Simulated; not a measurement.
# AsFe2B2, RPBE: a self-consistent calculation at fixed positions

Program: an electronic-structure code (development build), plane waves with its own PAW datasets. The cell is a known structure type with other elements put in, then strained and with its atoms displaced. It was generated, and needn't be a real material.

## Input

Lengths are in Å, energies in eV and positions fractional. Keys for the starting density, mixing and convergence are left out.

```yaml
crystal:
  lattice:
    - [0.021036, 3.594736, -0.055032]
    - [3.434805, 0.021036, -0.009769]
    - [1.740958, 1.881332, -4.756927]
  atoms:
    - { symbol: As, position: [0.041886, 0.019547, 0.972855] }
    - { symbol: Fe, position: [0.692774, 0.266028, 0.514717] }
    - { symbol: Fe, position: [0.211186, 0.706813, 0.513104] }
    - { symbol: B, position: [0.38328, 0.36524, 0.284701] }
    - { symbol: B, position: [0.657618, 0.613327, 0.832014] }
kpoints:
  mp_grid: { grid: [5, 6, 4], shift: [0.5, 0.0, 0.0] }
magnetization:
  spin_polarized: false
scf:
  occupations: { method: fermi_dirac }
  lower_state_search: "off"
hamiltonian:
  pseudopotentials: { kind: paw }
  xc: rpbe
basis:
  ecutwfc: 420
```

## Result

- Free energy: -14143.3042 eV per cell, -2828.6608 eV per atom (its zero depends on the PAW datasets)
- Energy extrapolated to zero smearing: -14143.1974 eV per cell
- Valence electrons: 53
- k-points at the start of the run: 62
- Spin: not polarised

Electrons near each atom are the smooth valence density's integral over a sphere (radii in Å: As 1.40, Fe 1.40, B 1.15). The spheres may overlap, only waves up to 11 Å⁻¹ are summed, and the values aren't ionic charges.

| Atom | Electrons |
|---|---|
| As 1 | 13.83 |
| Fe 2 | 16.21 |
| Fe 3 | 16.34 |
| B 4 | 3.03 |
| B 5 | 2.64 |

Long-wave Fourier components of the smooth valence density, as its integral over the cell times exp(-iG·r), in electrons:

| h k l | d, Å | Re | Im |
|---|---|---|---|
| 0 0 1 | 4.723 | -14.7 | 4.25 |
| 1 0 1 | 3.393 | 9.57 | 0.63 |
| 1 0 0 | 3.325 | 6.87 | -2.93 |
| 0 1 1 | 3.233 | 12.7 | 1.23 |
| 0 1 0 | 3.222 | 3.80 | -1.82 |
| 1 1 1 | 2.498 | -9.02 | -8.68 |
| 1 -1 0 | 2.468 | -8.69 | -5.80 |
| 1 0 2 | 2.405 | 8.00 | -0.06 |
| 0 0 2 | 2.361 | 25.8 | 0.46 |
| 1 0 -1 | 2.333 | 9.70 | -2.79 |
| 0 1 2 | 2.327 | 4.92 | 1.61 |
| 0 1 -1 | 2.315 | 12.2 | -1.38 |
| 1 1 2 | 2.231 | 26.1 | 3.18 |
| 1 -1 1 | 2.203 | 25.7 | 2.35 |

This state isn't known to be the ground state.
